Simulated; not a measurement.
# K2H2F4, a composed functional: a self-consistent calculation at fixed positions

Program: an electronic-structure code (development build), plane waves with its own PAW datasets. The cell is a crystal's, with a point defect. It was generated, and needn't be a real material.

## Input

Lengths are in Å, energies in eV and positions fractional. Keys for the starting density, mixing and convergence are left out.

```yaml
crystal:
  lattice:
    - [-2.576046, 2.860463, 3.314758]
    - [2.698519, -2.939764, 3.482755]
    - [2.746387, 3.110105, -3.380784]
  atoms:
    - { symbol: K, position: [0.008295, 0.005953, 0.001671] }
    - { symbol: K, position: [0.497975, 0.496141, 0.002335] }
    - { symbol: H, position: [0.509374, 0.002356, 0.505959] }
    - { symbol: F, position: [0.005627, 0.492469, 0.49654] }
    - { symbol: F, position: [0.638746, 0.14764, 0.786943] }
    - { symbol: F, position: [0.143959, 0.368865, 0.504558] }
    - { symbol: H, position: [0.365604, 0.858551, 0.225804] }
    - { symbol: F, position: [0.863957, 0.641259, 0.509917] }
kpoints:
  mp_grid: { grid: [2, 3, 3], shift: [0, 0, 0] }
magnetization:
  spin_polarized: false
scf:
  occupations: { method: fermi_dirac }
hamiltonian:
  pseudopotentials: { kind: paw }
  xc:
    exchange: pbe
    correlation: pbe
    exx: { coeff: 0.196, omega: 0.228 }
total_charge: 1
basis:
  ecutwfc: 420
```

## Result

The hybrid ran on the mesh above. Its free energy and density were then corrected to a 4×4×4 mesh, by adding the change that a PBE run showed between the two meshes.

- Free energy: -6317.9863 eV per cell, -789.7483 eV per atom (its zero depends on the PAW datasets)
- Valence electrons: 47
- k-points at the start of the run: 10
- Spin: not polarised

Electrons near each atom are the smooth valence density's integral over a sphere (radii in Å: K 1.40, H 0.66, F 0.96). The spheres may overlap, only waves up to 11 Å⁻¹ are summed, and the values aren't ionic charges.

| Atom | Electrons |
|---|---|
| K 1 | 8.08 |
| K 2 | 8.13 |
| H 3 | 0.69 |
| F 4 | 9.21 |
| F 5 | 6.82 |
| F 6 | 8.20 |
| H 7 | 0.68 |
| F 8 | 7.63 |

Long-wave Fourier components of the smooth valence density, as its integral over the cell times exp(-iG·r), in electrons:

| h k l | d, Å | Re | Im |
|---|---|---|---|
| 0 1 -1 | 4.536 | 8.68 | -4.43 |
| 1 0 0 | 4.427 | 8.23 | 3.39 |
| 0 1 0 | 4.324 | -8.72 | -4.72 |
| 1 0 -1 | 4.168 | -8.28 | 3.98 |
| 0 0 1 | 4.143 | -4.26 | 5.37 |
| 1 -1 0 | 3.901 | 0.93 | -0.02 |
| 1 1 -1 | 3.396 | 35.4 | -0.33 |
| 1 -1 1 | 2.981 | 13.0 | -5.05 |
| 1 -1 -1 | 2.717 | 11.0 | 3.66 |
| 1 1 0 | 2.642 | -4.89 | 4.53 |
| 0 2 -1 | 2.618 | -0.76 | -0.13 |
| 1 1 -2 | 2.611 | -4.87 | -4.39 |
| 2 0 -1 | 2.509 | -0.12 | -0.06 |
| 0 1 -2 | 2.498 | -15.7 | 1.12 |

This state isn't known to be the ground state.
